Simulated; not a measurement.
# CrF6S2Li, PBE: a self-consistent calculation at fixed positions

Program: an electronic-structure code (development build), plane waves with its own PAW datasets. The cell is a known structure type with other elements put in, at an estimated volume. It was generated, and needn't be a real material.

## Input

Lengths are in Å, energies in eV and positions fractional. Keys for the starting density, mixing and convergence are left out.

```yaml
crystal:
  lattice:
    - [0.0, 3.76337459, 3.76337459]
    - [3.76337459, 0.0, 3.76337459]
    - [3.76337459, 3.76337459, 0.0]
  atoms:
    - { symbol: Cr, position: [0.0, 0.0, 0.0] }
    - { symbol: F, position: [0.7707, 0.2293, 0.2293] }
    - { symbol: F, position: [0.2293, 0.7707, 0.2293] }
    - { symbol: F, position: [0.2293, 0.7707, 0.7707] }
    - { symbol: F, position: [0.7707, 0.2293, 0.7707] }
    - { symbol: F, position: [0.2293, 0.2293, 0.7707] }
    - { symbol: F, position: [0.7707, 0.7707, 0.2293] }
    - { symbol: S, position: [0.25, 0.25, 0.25] }
    - { symbol: S, position: [0.75, 0.75, 0.75] }
    - { symbol: Li, position: [0.5, 0.5, 0.5] }
  symmetry: { detect: false, time_reversal: true }
kpoints:
  mp_grid: { grid: [4, 4, 4], shift: [0.0, 0.0, 0.0] }
magnetization:
  spin_polarized: true
scf:
  occupations: { method: methfessel_paxton, width: 0.1093 }
  lower_state_search: "off"
hamiltonian:
  pseudopotentials: { kind: paw }
  xc: pbe
basis:
  ecutwfc: 420
```

## Result

- Free energy: -10232.0469 eV per cell, -1023.2047 eV per atom (its zero depends on the PAW datasets)
- Energy extrapolated to zero smearing: -10232.0466 eV per cell
- Valence electrons: 71
- k-points at the start of the run: 36
- Spin: collinear
- Total spin moment of the cell: about 3.0 μB

Electrons near each atom are the smooth valence density's integral over a sphere (radii in Å: Cr 1.40, F 0.96, S 1.32, Li 1.40). The spheres may overlap, only waves up to 11 Å⁻¹ are summed, and the values aren't ionic charges. The spin moments are the program's own, from other spheres that don't overlap.

| Atom | Electrons | Spin moment, μB |
|---|---|---|
| Cr 1 | 17.25 | -1.51 |
| F 2 | 6.77 | 0.10 |
| F 3 | 6.77 | 0.10 |
| F 4 | 6.77 | 0.10 |
| F 5 | 6.77 | 0.10 |
| F 6 | 6.77 | 0.10 |
| F 7 | 6.77 | 0.10 |
| S 8 | 4.77 | 1.71 |
| S 9 | 4.77 | 1.71 |
| Li 10 | 3.30 | 0.00 |

Long-wave Fourier components of the smooth valence density, as its integral over the cell times exp(-iG·r), in electrons:

| h k l | d, Å | Re | Im |
|---|---|---|---|
| 0 1 0 | 4.346 | 13.7 | 0.00 |
| 1 0 0 | 4.346 | 13.7 | 0.00 |
| 1 1 1 | 4.346 | 13.7 | 0.00 |
| 0 0 1 | 4.346 | 13.7 | 0.00 |
| 0 1 1 | 3.763 | 18.0 | 0.00 |
| 1 0 1 | 3.763 | 18.0 | 0.00 |
| 1 1 0 | 3.763 | 18.0 | 0.00 |
| 1 1 2 | 2.661 | 4.68 | 0.00 |
| 1 2 1 | 2.661 | 4.68 | 0.00 |
| 1 -1 0 | 2.661 | 4.68 | 0.00 |
| 2 1 1 | 2.661 | 4.68 | 0.00 |
| 0 1 -1 | 2.661 | 4.68 | 0.00 |
| 1 0 -1 | 2.661 | 4.68 | 0.00 |
| 2 2 1 | 2.269 | 4.79 | 0.00 |

This state isn't known to be the ground state.
